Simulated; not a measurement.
# Pd2Cu2Se10Hf2, a composed functional: a self-consistent calculation at fixed positions

Program: an electronic-structure code (development build), plane waves with its own PAW datasets. The cell is a known structure type with other elements put in, then strained and with its atoms displaced. It was generated, and needn't be a real material.

## Input

Lengths are in Å, energies in eV and positions fractional. Keys for the starting density, mixing and convergence are left out.

```yaml
crystal:
  lattice:
    - [6.170869, 0.058541, 0.050806]
    - [0.069239, 7.267666, 0.105023]
    - [-1.841579, 0.106958, 8.510978]
  atoms:
    - { symbol: Pd, position: [0.478504, 0.000766, 0.503233] }
    - { symbol: Pd, position: [0.502268, 0.488761, 0.50068] }
    - { symbol: Cu, position: [0.111023, 0.279444, 0.604606] }
    - { symbol: Cu, position: [0.864923, 0.758895, 0.378197] }
    - { symbol: Se, position: [0.727363, 0.255871, 0.627571] }
    - { symbol: Se, position: [0.230293, 0.759953, 0.360572] }
    - { symbol: Se, position: [0.739679, 0.233208, 0.918046] }
    - { symbol: Se, position: [0.259432, 0.738358, 0.096601] }
    - { symbol: Se, position: [0.046962, 0.740942, 0.664921] }
    - { symbol: Se, position: [0.941053, 0.198649, 0.333729] }
    - { symbol: Se, position: [0.357419, 0.984334, 0.744772] }
    - { symbol: Se, position: [0.707153, 0.489461, 0.283539] }
    - { symbol: Se, position: [0.700977, 0.039003, 0.258806] }
    - { symbol: Se, position: [0.313895, 0.523688, 0.72042] }
    - { symbol: Hf, position: [0.285753, 0.220903, 0.053905] }
    - { symbol: Hf, position: [0.747944, 0.745847, 0.95769] }
kpoints:
  mp_grid: { grid: [3, 3, 2], shift: [0.5, 0.5, 0.0] }
magnetization:
  spin_polarized: false
scf:
  occupations: { method: cold, width: 0.0641 }
  lower_state_search: "off"
hamiltonian:
  pseudopotentials: { kind: paw }
  xc: { exchange: { pbe: 0.48, rpw86: 0.52 }, correlation: lyp }
basis:
  ecutwfc: 420
```

## Result

- Free energy: -113618.4959 eV per cell, -7101.1560 eV per atom (its zero depends on the PAW datasets)
- Energy extrapolated to zero smearing: -113618.4978 eV per cell
- Valence electrons: 286
- k-points at the start of the run: 10
- Spin: not polarised

Electrons near each atom are the smooth valence density's integral over a sphere (radii in Å: Pd 1.40, Cu 1.40, Se 1.40, Hf 1.40). The spheres may overlap, only waves up to 11 Å⁻¹ are summed, and the values aren't ionic charges.

| Atom | Electrons |
|---|---|
| Pd 1 | 17.34 |
| Pd 2 | 17.48 |
| Cu 3 | 18.55 |
| Cu 4 | 18.80 |
| Se 5 | 15.22 |
| Se 6 | 15.18 |
| Se 7 | 14.86 |
| Se 8 | 14.92 |
| Se 9 | 15.12 |
| Se 10 | 15.72 |
| Se 11 | 15.04 |
| Se 12 | 15.11 |
| Se 13 | 15.72 |
| Se 14 | 15.23 |
| Hf 15 | 23.50 |
| Hf 16 | 23.49 |

Long-wave Fourier components of the smooth valence density, as its integral over the cell times exp(-iG·r), in electrons:

| h k l | d, Å | Re | Im |
|---|---|---|---|
| 0 0 1 | 8.523 | -32.3 | -4.64 |
| 0 1 0 | 7.264 | 5.79 | -0.73 |
| 1 0 0 | 6.041 | -9.86 | 4.64 |
| 0 1 1 | 5.609 | 21.5 | -5.03 |
| 1 0 -1 | 5.484 | -30.1 | 8.32 |
| 0 1 -1 | 5.452 | -5.93 | 10.2 |
| 1 1 0 | 4.702 | 0.64 | 8.31 |
| 1 -1 0 | 4.590 | -6.00 | -7.94 |
| 1 0 1 | 4.513 | 19.0 | -6.01 |
| 1 1 -1 | 4.385 | -19.1 | 9.07 |
| 1 -1 -1 | 4.369 | 20.1 | 4.55 |
| 0 0 2 | 4.262 | 13.6 | -2.82 |
| 1 1 1 | 3.893 | -27.1 | -7.82 |
| 1 0 -2 | 3.874 | 39.2 | -6.15 |

This state isn't known to be the ground state.
